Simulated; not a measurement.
# Zr4As4, a composed functional: a self-consistent calculation at fixed positions

Program: an electronic-structure code (development build), plane waves with its own PAW datasets. The cell is a known structure type with other elements put in, at an estimated volume, with no exact symmetry. It was generated, and needn't be a real material.

## Input

Lengths are in Å, energies in eV and positions fractional. Keys for the starting density, mixing and convergence are left out.

```yaml
crystal:
  lattice:
    - [1.92138703, 3.48341985, 0.01987546]
    - [-1.9257702, 3.48595032, -0.03066496]
    - [0.17095286, -0.02106865, 13.29211384]
  atoms:
    - { symbol: Zr, position: [0.33762, 0.335314, 0.116619] }
    - { symbol: Zr, position: [0.658265, 0.665252, 0.614932] }
    - { symbol: Zr, position: [0.350348, 0.309747, 0.386346] }
    - { symbol: Zr, position: [0.659018, 0.66456, 0.882482] }
    - { symbol: As, position: [0.992402, 0.006233, 0.999255] }
    - { symbol: As, position: [0.987447, 0.002909, 0.494977] }
    - { symbol: As, position: [0.667748, 0.672172, 0.247724] }
    - { symbol: As, position: [0.335784, 0.342718, 0.752514] }
kpoints:
  mp_grid: { grid: [3, 3, 1], shift: [0, 0, 0] }
magnetization:
  spin_polarized: false
scf:
  occupations: { method: gaussian, width: 0.0108 }
hamiltonian:
  pseudopotentials: { kind: paw }
  xc:
    exchange: pbe
    correlation: pbe
    exx: { coeff: 0.301, omega: 0.326 }
basis:
  ecutwfc: 420
```

## Result

The hybrid ran on the mesh above. Its free energy and density were then corrected to a 5×5×2 mesh, by adding the change that a PBE run showed between the two meshes.

- Free energy: -36186.0761 eV per cell, -4523.2595 eV per atom (its zero depends on the PAW datasets)
- Valence electrons: 108
- k-points at the start of the run: 5
- Spin: not polarised

Electrons near each atom are the smooth valence density's integral over a sphere (radii in Å: Zr 1.40, As 1.40). The spheres may overlap, only waves up to 11 Å⁻¹ are summed, and the values aren't ionic charges.

| Atom | Electrons |
|---|---|
| Zr 1 | 9.84 |
| Zr 2 | 9.80 |
| Zr 3 | 9.88 |
| Zr 4 | 9.85 |
| As 5 | 14.39 |
| As 6 | 14.42 |
| As 7 | 14.17 |
| As 8 | 14.18 |

Long-wave Fourier components of the smooth valence density, as its integral over the cell times exp(-iG·r), in electrons:

| h k l | d, Å | Re | Im |
|---|---|---|---|
| 0 0 1 | 13.289 | 0.18 | -0.28 |
| 0 0 2 | 6.644 | 4.62 | 1.02 |
| 0 0 3 | 4.430 | -1.78 | -1.19 |
| 1 1 0 | 3.485 | -1.51 | 0.99 |
| 1 1 -1 | 3.373 | 3.75 | -1.62 |
| 0 1 0 | 3.369 | -1.84 | -0.57 |
| 1 1 1 | 3.368 | -3.16 | 0.90 |
| 1 0 0 | 3.366 | -3.75 | 1.62 |
| 0 0 4 | 3.322 | 17.8 | 1.58 |
| 0 1 -1 | 3.285 | -4.17 | 1.92 |
| 1 0 1 | 3.279 | 4.50 | -0.94 |
| 0 1 1 | 3.247 | 2.61 | -1.65 |
| 1 0 -1 | 3.246 | -3.97 | -0.12 |
| 1 1 -2 | 3.090 | 29.5 | -0.09 |

This state isn't known to be the ground state.
